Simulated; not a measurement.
# ClLuO4Bi2, a composed functional: a self-consistent calculation at fixed positions

Program: an electronic-structure code (development build), plane waves with its own PAW datasets. The cell is a known structure type with other elements put in, at an estimated volume, with no exact symmetry. It was generated, and needn't be a real material.

## Input

Lengths are in Å, energies in eV and positions fractional. Keys for the starting density, mixing and convergence are left out.

```yaml
crystal:
  lattice:
    - [3.87549744, 0.0071779, 0.00059423]
    - [0.0071779, 3.88112653, -0.00326122]
    - [0.00137616, -0.00755431, 8.97421025]
  atoms:
    - { symbol: Cl, position: [0.005514, 0.037504, 0.511679] }
    - { symbol: Lu, position: [0.018057, 0.970133, 0.002478] }
    - { symbol: O, position: [0.52088, 0.048937, 0.850186] }
    - { symbol: O, position: [0.035259, 0.49399, 0.862531] }
    - { symbol: O, position: [0.554743, 0.937623, 0.164784] }
    - { symbol: O, position: [0.009402, 0.526812, 0.171266] }
    - { symbol: Bi, position: [0.52354, 0.425105, 0.731653] }
    - { symbol: Bi, position: [0.479362, 0.616667, 0.283853] }
kpoints:
  mp_grid: { grid: [5, 5, 2], shift: [0.5, 0.5, 0.0] }
magnetization:
  spin_polarized: false
scf:
  occupations: { method: fermi_dirac }
  lower_state_search: "off"
hamiltonian:
  pseudopotentials: { kind: paw }
  xc: { exchange: { rpbe: 0.17, rpw86: 0.83 }, correlation: vwn5 }
basis:
  ecutwfc: 420
```

## Result

- Free energy: -43450.0317 eV per cell, -5431.2540 eV per atom (its zero depends on the PAW datasets)
- Energy extrapolated to zero smearing: -43450.0317 eV per cell
- Valence electrons: 86
- k-points at the start of the run: 26
- Spin: not polarised

Electrons near each atom are the smooth valence density's integral over a sphere (radii in Å: Cl 1.28, Lu 1.40, O 0.95, Bi 1.40). The spheres may overlap, only waves up to 11 Å⁻¹ are summed, and the values aren't ionic charges.

| Atom | Electrons |
|---|---|
| Cl 1 | 6.25 |
| Lu 2 | 22.86 |
| O 3 | 5.93 |
| O 4 | 5.76 |
| O 5 | 6.09 |
| O 6 | 5.77 |
| Bi 7 | 13.15 |
| Bi 8 | 13.68 |

Long-wave Fourier components of the smooth valence density, as its integral over the cell times exp(-iG·r), in electrons:

| h k l | d, Å | Re | Im |
|---|---|---|---|
| 0 0 1 | 8.974 | 25.6 | -0.71 |
| 0 0 2 | 4.487 | -2.53 | 1.80 |
| 0 1 0 | 3.881 | 7.04 | 5.72 |
| 1 0 0 | 3.876 | 4.98 | -1.21 |
| 0 1 -1 | 3.564 | 2.49 | 5.00 |
| 0 1 1 | 3.560 | 30.1 | 3.09 |
| 1 0 1 | 3.558 | 16.6 | -2.24 |
| 1 0 -1 | 3.558 | 18.6 | -0.77 |
| 0 0 3 | 2.991 | 3.71 | 2.91 |
| 0 1 -2 | 2.938 | 30.9 | 2.45 |
| 1 0 2 | 2.933 | 37.0 | -5.30 |
| 0 1 2 | 2.933 | 32.5 | -1.92 |
| 1 0 -2 | 2.933 | 32.7 | -0.47 |
| 1 1 0 | 2.748 | 15.2 | 2.01 |

This state isn't known to be the ground state.
